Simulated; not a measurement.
# CrSe4Cu2Li, PBE +U: a self-consistent calculation at fixed positions

Program: an electronic-structure code (development build), plane waves with its own PAW datasets. The cell is a known structure type with other elements put in, at an estimated volume. It was generated, and needn't be a real material.

## Input

Lengths are in Å, energies in eV and positions fractional. Keys for the starting density, mixing and convergence are left out.

```yaml
crystal:
  lattice:
    - [0.0, 5.522588, 0.0]
    - [5.522588, 0.0, 0.0]
    - [2.761294, 2.761294, -5.409034]
  atoms:
    - { symbol: Cr, position: [0.5, 0.5, 0.0] }
    - { symbol: Se, position: [0.3973, 0.3973, 0.7236] }
    - { symbol: Se, position: [0.6027, 0.1209, 0.2764] }
    - { symbol: Se, position: [0.8791, 0.8791, 0.7236] }
    - { symbol: Se, position: [0.1209, 0.6027, 0.2764] }
    - { symbol: Cu, position: [0.75, 0.25, 0.5] }
    - { symbol: Cu, position: [0.25, 0.75, 0.5] }
    - { symbol: Li, position: [0.0, 0.0, 0.0] }
kpoints:
  mp_grid: { grid: [4, 4, 4], shift: [0.0, 0.0, 0.0] }
magnetization:
  spin_polarized: true
scf:
  occupations: { method: gaussian, width: 0.0257 }
hamiltonian:
  pseudopotentials: { kind: paw }
  xc: pbe
  hubbard:
    projectors: all-electron-ortho-atomic
    sites:
      - { species: Cr, l: d, u_eff: 3.46 }
      - { species: Cu, l: d, u_eff: 5.39 }
      - { species: Se, l: p, u_eff: 0.0 }
    v: [{ species: [Cr, Se], l: [d, p], v: 1.52, r_cut: 2.884 }]
basis:
  ecutwfc: 420
```

## Result

- Free energy: -38709.3622 eV per cell, -4838.6703 eV per atom (its zero depends on the PAW datasets)
- Energy extrapolated to zero smearing: -38709.3617 eV per cell
- Valence electrons: 119
- k-points at the start of the run: 13
- Spin: collinear
- Total spin moment of the cell: about 1.1 μB

Electrons near each atom are the smooth valence density's integral over a sphere (radii in Å: Cr 1.40, Se 1.40, Cu 1.40, Li 1.40). The spheres may overlap, only waves up to 11 Å⁻¹ are summed, and the values aren't ionic charges. The spin moments are the program's own, from other spheres that don't overlap.

| Atom | Electrons | Spin moment, μB |
|---|---|---|
| Cr 1 | 13.27 | 2.30 |
| Se 2 | 15.20 | -0.17 |
| Se 3 | 15.20 | -0.17 |
| Se 4 | 15.20 | -0.17 |
| Se 5 | 15.20 | -0.17 |
| Cu 6 | 18.98 | -0.13 |
| Cu 7 | 18.98 | -0.13 |
| Li 8 | 2.84 | -0.02 |

Long-wave Fourier components of the smooth valence density, as its integral over the cell times exp(-iG·r), in electrons:

| h k l | d, Å | Re | Im |
|---|---|---|---|
| 0 0 1 | 5.409 | -29.4 | 0.00 |
| 0 1 0 | 4.919 | -11.4 | 0.00 |
| 0 1 1 | 4.919 | -11.4 | 0.00 |
| 1 0 0 | 4.919 | -11.4 | 0.00 |
| 1 0 1 | 4.919 | -11.4 | 0.00 |
| 1 1 1 | 3.905 | -19.1 | 0.00 |
| 1 -1 0 | 3.905 | -19.1 | 0.00 |
| 1 1 0 | 3.166 | 41.3 | 44.3 |
| 1 1 2 | 3.166 | 41.3 | -44.3 |
| 1 -1 1 | 3.166 | 41.3 | 44.3 |
| 1 -1 -1 | 3.166 | 41.3 | -44.3 |
| 0 1 2 | 3.019 | -5.28 | 0.00 |
| 0 1 -1 | 3.019 | -5.28 | 0.00 |
| 1 0 2 | 3.019 | -5.28 | 0.00 |

This state isn't known to be the ground state.
